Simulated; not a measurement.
# Ag4Ca2, PBE: a self-consistent calculation at fixed positions

Program: an electronic-structure code (development build), plane waves with its own PAW datasets. The cell matches entry 2310070 of the Crystallography Open Database, at 0.998 times its volume per atom.

## Input

Lengths are in Å, energies in eV and positions fractional. Keys for the starting density, mixing and convergence are left out.

```yaml
crystal:
  lattice:
    - [0.0, 4.677471, 0.0]
    - [3.628038, -2.338735, 4.0678]
    - [3.628038, 2.338735, -4.0678]
  atoms:
    - { symbol: Ag, position: [0.33, 0.28, 0.12] }
    - { symbol: Ag, position: [0.33, 0.88, 0.72] }
    - { symbol: Ag, position: [0.67, 0.12, 0.28] }
    - { symbol: Ag, position: [0.67, 0.72, 0.88] }
    - { symbol: Ca, position: [0.895, 0.645, 0.355] }
    - { symbol: Ca, position: [0.105, 0.355, 0.645] }
kpoints:
  mp_grid: { grid: [5, 4, 4], shift: [0.0, 0.0, 0.0] }
magnetization:
  spin_polarized: false
scf:
  occupations: { method: fermi_dirac }
  lower_state_search: "off"
hamiltonian:
  pseudopotentials: { kind: paw }
  xc: pbe
basis:
  ecutwfc: 420
```

## Result

- Free energy: -33996.7366 eV per cell, -5666.1228 eV per atom (its zero depends on the PAW datasets)
- Energy extrapolated to zero smearing: -33996.6914 eV per cell
- Valence electrons: 96
- k-points at the start of the run: 27
- Spin: not polarised

Electrons near each atom are the smooth valence density's integral over a sphere (radii in Å: Ag 1.40, Ca 1.40). The spheres may overlap, only waves up to 11 Å⁻¹ are summed, and the values aren't ionic charges.

| Atom | Electrons |
|---|---|
| Ag 1 | 18.13 |
| Ag 2 | 18.13 |
| Ag 3 | 18.13 |
| Ag 4 | 18.13 |
| Ca 5 | 8.46 |
| Ca 6 | 8.46 |

Long-wave Fourier components of the smooth valence density, as its integral over the cell times exp(-iG·r), in electrons:

| h k l | d, Å | Re | Im |
|---|---|---|---|
| 0 0 1 | 5.415 | 8.18 | 0.00 |
| 0 1 0 | 5.415 | 8.18 | 0.00 |
| 0 1 -1 | 4.068 | 28.9 | 0.00 |
| 1 0 0 | 4.055 | -18.1 | 0.00 |
| 1 -1 1 | 4.055 | 18.1 | 0.00 |
| 0 1 1 | 3.628 | -33.4 | 0.00 |
| 1 0 -1 | 2.827 | -22.7 | 0.00 |
| 1 1 0 | 2.827 | -22.7 | 0.00 |
| 1 -2 1 | 2.827 | 22.7 | 0.00 |
| 1 -1 2 | 2.827 | 22.7 | 0.00 |
| 0 0 2 | 2.708 | -22.8 | 0.00 |
| 0 2 0 | 2.708 | -22.8 | 0.00 |
| 1 0 2 | 2.704 | -26.2 | 0.00 |
| 1 1 1 | 2.704 | 26.2 | 0.00 |

This state isn't known to be the ground state.
